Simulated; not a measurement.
# Tl2GaSe4, r2SCAN: a self-consistent calculation at fixed positions

Program: an electronic-structure code (development build), plane waves with its own PAW datasets. The cell is a crystal's, with a point defect. It was generated, and needn't be a real material.

## Input

Lengths are in Å, energies in eV and positions fractional. Keys for the starting density, mixing and convergence are left out.

```yaml
crystal:
  lattice:
    - [-0.055353, -0.168702, 6.346449]
    - [3.980957, -4.0336, 3.244348]
    - [4.028708, 4.025998, -3.313813]
  atoms:
    - { symbol: Tl, position: [0.227002, 0.004433, 0.006968] }
    - { symbol: Tl, position: [0.766563, 0.014856, 0.994919] }
    - { symbol: Ga, position: [0.752858, 0.491519, 0.521964] }
    - { symbol: Se, position: [0.705649, 0.46407, 0.837026] }
    - { symbol: Se, position: [0.141621, 0.168843, 0.493497] }
    - { symbol: Se, position: [0.361354, 0.524167, 0.202029] }
    - { symbol: Se, position: [0.859568, 0.832188, 0.511199] }
kpoints:
  mp_grid: { grid: [4, 3, 3], shift: [0.0, 0.0, 0.0] }
magnetization:
  spin_polarized: false
scf:
  occupations: { method: fermi_dirac }
  lower_state_search: "off"
hamiltonian:
  pseudopotentials: { kind: paw }
  xc: r2scan
basis:
  ecutwfc: 500
```

## Result

- Free energy: -48620.1758 eV per cell, -6945.7394 eV per atom (its zero depends on the PAW datasets)
- Energy extrapolated to zero smearing: -48620.0436 eV per cell
- Valence electrons: 103
- k-points at the start of the run: 19
- Spin: not polarised

Electrons near each atom are the smooth valence density's integral over a sphere (radii in Å: Tl 1.40, Ga 1.40, Se 1.40). The spheres may overlap, only waves up to 11 Å⁻¹ are summed, and the values aren't ionic charges.

| Atom | Electrons |
|---|---|
| Tl 1 | 11.16 |
| Tl 2 | 11.18 |
| Ga 3 | 12.36 |
| Se 4 | 14.93 |
| Se 5 | 14.87 |
| Se 6 | 14.99 |
| Se 7 | 14.75 |

Long-wave Fourier components of the smooth valence density, as its integral over the cell times exp(-iG·r), in electrons:

| h k l | d, Å | Re | Im |
|---|---|---|---|
| 0 1 0 | 5.625 | -4.35 | -2.95 |
| 0 0 1 | 5.611 | -7.01 | 0.41 |
| 1 1 -1 | 5.074 | 0.99 | 11.5 |
| 1 0 -1 | 5.013 | 5.13 | -12.5 |
| 1 1 0 | 4.929 | 10.4 | -14.0 |
| 1 0 0 | 4.816 | 7.30 | 13.5 |
| 0 1 1 | 4.004 | 8.33 | -1.21 |
| 0 1 -1 | 3.941 | 1.94 | -1.44 |
| 2 1 -1 | 3.170 | 20.4 | -6.98 |
| 1 0 -2 | 3.162 | 34.5 | 10.1 |
| 1 1 -2 | 3.161 | -26.6 | -10.8 |
| 1 2 -1 | 3.145 | 33.8 | -9.28 |
| 1 2 0 | 3.125 | -37.0 | 11.5 |
| 1 -1 -1 | 3.102 | -37.3 | 11.1 |

This state isn't known to be the ground state.
